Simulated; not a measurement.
# Ge2Pt2Mn2, a composed functional: a self-consistent calculation at fixed positions

Program: an electronic-structure code (development build), plane waves with its own PAW datasets. The cell is a known structure type with other elements put in, then strained and with its atoms displaced. It was generated, and needn't be a real material.

## Input

Lengths are in Å, energies in eV and positions fractional. Keys for the starting density, mixing and convergence are left out.

```yaml
crystal:
  lattice:
    - [4.400436, 0.094544, -0.009241]
    - [-2.118341, 3.678707, 0.059036]
    - [-0.011906, 0.080952, 5.530242]
  atoms:
    - { symbol: Ge, position: [0.328589, 0.70429, 0.736692] }
    - { symbol: Ge, position: [0.668724, 0.343843, 0.253781] }
    - { symbol: Pt, position: [0.312537, 0.625484, 0.260231] }
    - { symbol: Pt, position: [0.649942, 0.320784, 0.736992] }
    - { symbol: Mn, position: [0.00016, 0.988529, 0.996007] }
    - { symbol: Mn, position: [0.0161, 0.030313, 0.495097] }
kpoints:
  mp_grid: { grid: [5, 5, 3], shift: [0.5, 0.0, 0.5] }
magnetization:
  spin_polarized: false
scf:
  occupations: { method: fermi_dirac, width: 0.0214 }
  lower_state_search: "off"
hamiltonian:
  pseudopotentials: { kind: paw }
  xc: { exchange: r2scan, correlation: pbesol }
basis:
  ecutwfc: 500
```

## Result

- Free energy: -41530.5837 eV per cell, -6921.7640 eV per atom (its zero depends on the PAW datasets)
- Energy extrapolated to zero smearing: -41530.5784 eV per cell
- Valence electrons: 94
- k-points at the start of the run: 38
- Spin: not polarised

Electrons near each atom are the smooth valence density's integral over a sphere (radii in Å: Ge 1.40, Pt 1.40, Mn 1.40). The spheres may overlap, only waves up to 11 Å⁻¹ are summed, and the values aren't ionic charges.

| Atom | Electrons |
|---|---|
| Ge 1 | 13.27 |
| Ge 2 | 13.21 |
| Pt 3 | 17.25 |
| Pt 4 | 17.23 |
| Mn 5 | 14.27 |
| Mn 6 | 14.42 |

Long-wave Fourier components of the smooth valence density, as its integral over the cell times exp(-iG·r), in electrons:

| h k l | d, Å | Re | Im |
|---|---|---|---|
| 0 0 1 | 5.528 | -3.56 | -0.13 |
| 1 0 0 | 3.860 | 0.38 | -2.84 |
| 0 1 0 | 3.722 | -0.51 | -2.52 |
| 1 -1 0 | 3.716 | -0.33 | -1.26 |
| 1 0 1 | 3.181 | -1.03 | -0.71 |
| 1 0 -1 | 3.149 | 3.74 | 3.77 |
| 0 1 1 | 3.131 | 1.88 | 8.35 |
| 1 -1 -1 | 3.112 | -3.18 | 1.65 |
| 1 -1 1 | 3.057 | 5.84 | -5.54 |
| 0 1 -1 | 3.046 | 1.13 | -3.19 |
| 0 0 2 | 2.764 | -18.4 | -0.34 |
| 1 0 2 | 2.259 | 32.4 | 1.77 |
| 0 1 2 | 2.251 | 31.7 | 0.47 |
| 1 -1 -2 | 2.238 | 33.1 | -0.61 |

This state isn't known to be the ground state.
